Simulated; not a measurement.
# CrF6Mg, r2SCAN +U: a self-consistent calculation at fixed positions

Program: an electronic-structure code (development build), plane waves with its own PAW datasets. The cell matches entry 1525281 of the Crystallography Open Database, at 0.970 times its volume per atom.

## Input

Lengths are in Å, energies in eV and positions fractional. Keys for the starting density, mixing and convergence are left out.

```yaml
crystal:
  lattice:
    - [2.51990319, 1.45487163, 4.33694593]
    - [-2.51990319, 1.45487163, 4.33694593]
    - [0.0, -2.90973335, 4.33694593]
  atoms:
    - { symbol: Cr, position: [0.0, 0.0, 0.0] }
    - { symbol: F, position: [0.245, 0.655, 0.86] }
    - { symbol: F, position: [0.86, 0.245, 0.655] }
    - { symbol: F, position: [0.655, 0.86, 0.245] }
    - { symbol: F, position: [0.755, 0.345, 0.14] }
    - { symbol: F, position: [0.14, 0.755, 0.345] }
    - { symbol: F, position: [0.345, 0.14, 0.755] }
    - { symbol: Mg, position: [0.5, 0.5, 0.5] }
kpoints:
  mp_grid: { grid: [4, 4, 4], shift: [0.0, 0.0, 0.0] }
magnetization:
  spin_polarized: true
scf:
  occupations: { method: fermi_dirac, width: 0.0998 }
hamiltonian:
  pseudopotentials: { kind: paw }
  xc: r2scan
  hubbard:
    projectors: all-electron-ortho-atomic
    sites: [{ species: Cr, l: d, u_eff: 1.31 }]
basis:
  ecutwfc: 500
```

## Result

- Free energy: -10174.5451 eV per cell, -1271.8181 eV per atom (its zero depends on the PAW datasets)
- Energy extrapolated to zero smearing: -10174.5439 eV per cell
- Valence electrons: 66
- k-points at the start of the run: 14
- Spin: collinear
- Total spin moment of the cell: about 2.0 μB

Electrons near each atom are the smooth valence density's integral over a sphere (radii in Å: Cr 1.40, F 0.96, Mg 1.40). The spheres may overlap, only waves up to 11 Å⁻¹ are summed, and the values aren't ionic charges. The spin moments are the program's own, from other spheres that don't overlap.

| Atom | Electrons | Spin moment, μB |
|---|---|---|
| Cr 1 | 14.99 | 1.66 |
| F 2 | 6.78 | 0.00 |
| F 3 | 6.78 | 0.00 |
| F 4 | 6.78 | 0.00 |
| F 5 | 6.78 | 0.00 |
| F 6 | 6.78 | 0.00 |
| F 7 | 6.78 | 0.00 |
| Mg 8 | 10.17 | 0.00 |

Eigenvalues of the Hubbard occupation matrices (spin up; spin down):

- Cr 1 3d: 0.28 0.33 0.33 0.96 0.96; 0.14 0.14 0.18 0.28 0.28

Long-wave Fourier components of the smooth valence density, as its integral over the cell times exp(-iG·r), in electrons:

| h k l | d, Å | Re | Im |
|---|---|---|---|
| 1 1 1 | 4.337 | 5.21 | 0.00 |
| 0 1 0 | 4.138 | 4.04 | 0.00 |
| 1 0 0 | 4.138 | 4.04 | 0.00 |
| 0 0 1 | 4.138 | 4.04 | 0.00 |
| 1 1 0 | 3.624 | 24.7 | 0.00 |
| 0 1 1 | 3.624 | 24.7 | 0.00 |
| 1 0 1 | 3.624 | 24.7 | 0.00 |
| 1 2 1 | 2.608 | 8.94 | 0.00 |
| 2 1 1 | 2.608 | 8.94 | 0.00 |
| 1 1 2 | 2.608 | 8.94 | 0.00 |
| 1 -1 0 | 2.520 | 1.59 | 0.00 |
| 0 1 -1 | 2.520 | 1.59 | 0.00 |
| 1 0 -1 | 2.520 | 1.59 | 0.00 |
| 2 2 1 | 2.235 | 0.85 | 0.00 |

This state isn't known to be the ground state.
